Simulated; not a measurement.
# Ta2Co8, r2SCAN: a self-consistent calculation at fixed positions

Program: an electronic-structure code (development build), plane waves with its own PAW datasets. The system is an isolated atom, molecule or cluster in a periodic box.

## Input

Lengths are in Å, energies in eV and positions fractional. Keys for the starting density, mixing and convergence are left out.

```yaml
crystal:
  lattice:
    - [14.62247, 0.0, 0.0]
    - [0.0, 15.299637, 0.0]
    - [0.0, 0.0, 16.589777]
  atoms:
    - { symbol: Ta, position: [0.497954298, 0.500363974, 0.444088837] }
    - { symbol: Co, position: [0.409065239, 0.452426922, 0.328597671] }
    - { symbol: Co, position: [0.635866206, 0.410359906, 0.448285703] }
    - { symbol: Co, position: [0.58917425, 0.516031459, 0.320952799] }
    - { symbol: Co, position: [0.543293781, 0.651982892, 0.426861907] }
    - { symbol: Co, position: [0.591395878, 0.545069165, 0.557100896] }
    - { symbol: Co, position: [0.364133794, 0.587314668, 0.434199808] }
    - { symbol: Co, position: [0.416000613, 0.482337546, 0.566219825] }
    - { symbol: Ta, position: [0.503058673, 0.529550203, 0.679047201] }
    - { symbol: Co, position: [0.457988549, 0.348017108, 0.459951184] }
kpoints:
  mp_grid: { grid: [1, 1, 1], shift: [0.0, 0.0, 0.0] }
magnetization:
  spin_polarized: false
scf:
  occupations: { method: fermi_dirac }
  lower_state_search: "off"
hamiltonian:
  pseudopotentials: { kind: paw }
  xc: r2scan
basis:
  ecutwfc: 500
```

## Result

- Free energy: -60906.2933 eV per cell, -6090.6293 eV per atom (its zero depends on the PAW datasets)
- Energy extrapolated to zero smearing: -60905.8931 eV per cell
- Valence electrons: 162
- k-points at the start of the run: 1
- Spin: not polarised

Electrons near each atom are the smooth valence density's integral over a sphere (radii in Å: Ta 1.40, Co 1.39). The spheres may overlap, only waves up to 11 Å⁻¹ are summed, and the values aren't ionic charges.

| Atom | Electrons |
|---|---|
| Ta 1 | 11.60 |
| Co 2 | 16.15 |
| Co 3 | 16.16 |
| Co 4 | 16.14 |
| Co 5 | 16.15 |
| Co 6 | 16.45 |
| Co 7 | 16.20 |
| Co 8 | 16.52 |
| Ta 9 | 10.96 |
| Co 10 | 16.18 |

Long-wave Fourier components of the smooth valence density, as its integral over the cell times exp(-iG·r), in electrons:

| h k l | d, Å | Re | Im |
|---|---|---|---|
| 0 0 1 | 16.590 | -126 | -34.0 |
| 0 1 0 | 15.300 | -138 | 1.70 |
| 1 0 0 | 14.623 | -136 | 0.72 |
| 0 1 1 | 11.247 | 103 | 26.2 |
| 0 1 -1 | 11.247 | 108 | -27.4 |
| 1 0 1 | 10.970 | 106 | 25.9 |
| 1 0 -1 | 10.970 | 106 | -26.9 |
| 1 1 0 | 10.571 | 115 | -2.28 |
| 1 -1 0 | 10.571 | 117 | 1.10 |
| 1 1 1 | 8.915 | -86.5 | -19.8 |
| 1 1 -1 | 8.915 | -90.5 | 21.6 |
| 1 -1 1 | 8.915 | -89.1 | -20.1 |
| 1 -1 -1 | 8.915 | -85.0 | 19.6 |
| 0 0 2 | 8.295 | 53.9 | 44.4 |

This state isn't known to be the ground state.
